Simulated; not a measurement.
# FTeAg5S2, a composed functional: a self-consistent calculation at fixed positions

Program: an electronic-structure code (development build), plane waves with its own PAW datasets. The cell is a known structure type with other elements put in, at an estimated volume. It was generated, and needn't be a real material.

## Input

Lengths are in Å, energies in eV and positions fractional. Keys for the starting density, mixing and convergence are left out.

```yaml
crystal:
  lattice:
    - [4.143151, 0.0, 0.0]
    - [0.0, 4.143151, 0.0]
    - [0.0, 0.0, 10.798111]
  atoms:
    - { symbol: F, position: [0.5, 0.5, 0.5] }
    - { symbol: Te, position: [0.5, 0.5, 0.0] }
    - { symbol: Ag, position: [0.0, 0.0, 0.0] }
    - { symbol: Ag, position: [0.0, 0.5, 0.19644] }
    - { symbol: Ag, position: [0.5, 0.0, 0.19644] }
    - { symbol: Ag, position: [0.0, 0.5, 0.80356] }
    - { symbol: Ag, position: [0.5, 0.0, 0.80356] }
    - { symbol: S, position: [0.0, 0.0, 0.31865] }
    - { symbol: S, position: [0.0, 0.0, 0.68135] }
kpoints:
  mp_grid: { grid: [3, 3, 1], shift: [0, 0, 0] }
magnetization:
  spin_polarized: false
scf:
  occupations: { method: fermi_dirac }
hamiltonian:
  pseudopotentials: { kind: paw }
  xc:
    exchange: pbe
    correlation: pbe
    exx: { coeff: 0.421, omega: 0.252 }
basis:
  ecutwfc: 420
```

## Result

The hybrid ran on the mesh above. Its free energy and density were then corrected to a 4×4×2 mesh, by adding the change that a PBE run showed between the two meshes.

- Free energy: -47576.6781 eV per cell, -5286.2976 eV per atom (its zero depends on the PAW datasets)
- Valence electrons: 130
- k-points at the start of the run: 3
- Spin: not polarised

Electrons near each atom are the smooth valence density's integral over a sphere (radii in Å: F 0.96, Te 1.40, Ag 1.40, S 1.32). The spheres may overlap, only waves up to 11 Å⁻¹ are summed, and the values aren't ionic charges.

| Atom | Electrons |
|---|---|
| F 1 | 6.59 |
| Te 2 | 14.16 |
| Ag 3 | 18.11 |
| Ag 4 | 18.21 |
| Ag 5 | 18.21 |
| Ag 6 | 18.21 |
| Ag 7 | 18.21 |
| S 8 | 5.21 |
| S 9 | 5.21 |

Long-wave Fourier components of the smooth valence density, as its integral over the cell times exp(-iG·r), in electrons:

| h k l | d, Å | Re | Im |
|---|---|---|---|
| 0 0 1 | 10.798 | 45.8 | 0.00 |
| 0 0 2 | 5.399 | -21.0 | 0.00 |
| 0 1 0 | 4.143 | 4.66 | 0.00 |
| 1 0 0 | 4.143 | 4.66 | 0.00 |
| 0 1 1 | 3.868 | 6.75 | 0.00 |
| 0 1 -1 | 3.868 | 6.75 | 0.00 |
| 1 0 1 | 3.868 | 6.75 | 0.00 |
| 1 0 -1 | 3.868 | 6.75 | 0.00 |
| 0 0 3 | 3.599 | -23.1 | 0.00 |
| 0 1 2 | 3.287 | -6.45 | 0.00 |
| 0 1 -2 | 3.287 | -6.45 | 0.00 |
| 1 0 2 | 3.287 | -6.45 | 0.00 |
| 1 0 -2 | 3.287 | -6.45 | 0.00 |
| 1 1 0 | 2.930 | -17.8 | 0.00 |

This state isn't known to be the ground state.
